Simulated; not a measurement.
# ScAu, a composed functional: a self-consistent calculation at fixed positions

Program: an electronic-structure code (development build), plane waves with its own PAW datasets. The cell is a known structure type with other elements put in, at an estimated volume. It was generated, and needn't be a real material.

## Input

Lengths are in Å, energies in eV and positions fractional. Keys for the starting density, mixing and convergence are left out.

```yaml
crystal:
  lattice:
    - [3.244441, 0.0, 0.0]
    - [0.0, 3.244441, 0.0]
    - [0.0, 0.0, 3.244441]
  atoms:
    - { symbol: Sc, position: [0.5, 0.5, 0.5] }
    - { symbol: Au, position: [0.0, 0.0, 0.0] }
kpoints:
  mp_grid: { grid: [6, 6, 6], shift: [0.0, 0.0, 0.0] }
magnetization:
  spin_polarized: false
scf:
  occupations: { method: gaussian, width: 0.0258 }
  lower_state_search: "off"
hamiltonian:
  pseudopotentials: { kind: paw }
  xc: { exchange: { rpw86: 0.29, b88: 0.71 }, correlation: lyp }
basis:
  ecutwfc: 420
```

## Result

- Free energy: -15334.4167 eV per cell, -7667.2083 eV per atom (its zero depends on the PAW datasets)
- Energy extrapolated to zero smearing: -15334.4157 eV per cell
- Valence electrons: 30
- k-points at the start of the run: 20
- Spin: not polarised

Electrons near each atom are the smooth valence density's integral over a sphere (radii in Å: Sc 1.40, Au 1.40). The spheres may overlap, only waves up to 11 Å⁻¹ are summed, and the values aren't ionic charges.

| Atom | Electrons |
|---|---|
| Sc 1 | 9.79 |
| Au 2 | 18.13 |

Long-wave Fourier components of the smooth valence density, as its integral over the cell times exp(-iG·r), in electrons:

| h k l | d, Å | Re | Im |
|---|---|---|---|
| 0 0 1 | 3.244 | 5.76 | 0.00 |
| 0 1 0 | 3.244 | 5.76 | 0.00 |
| 1 0 0 | 3.244 | 5.76 | 0.00 |
| 0 1 1 | 2.294 | 13.5 | 0.00 |
| 0 1 -1 | 2.294 | 13.5 | 0.00 |
| 1 0 1 | 2.294 | 13.5 | 0.00 |
| 1 0 -1 | 2.294 | 13.5 | 0.00 |
| 1 1 0 | 2.294 | 13.5 | 0.00 |
| 1 -1 0 | 2.294 | 13.5 | 0.00 |
| 1 1 1 | 1.873 | 2.41 | 0.00 |
| 1 1 -1 | 1.873 | 2.41 | 0.00 |
| 1 -1 1 | 1.873 | 2.41 | 0.00 |
| 1 -1 -1 | 1.873 | 2.41 | 0.00 |
| 0 0 2 | 1.622 | 7.39 | 0.00 |

This state isn't known to be the ground state.
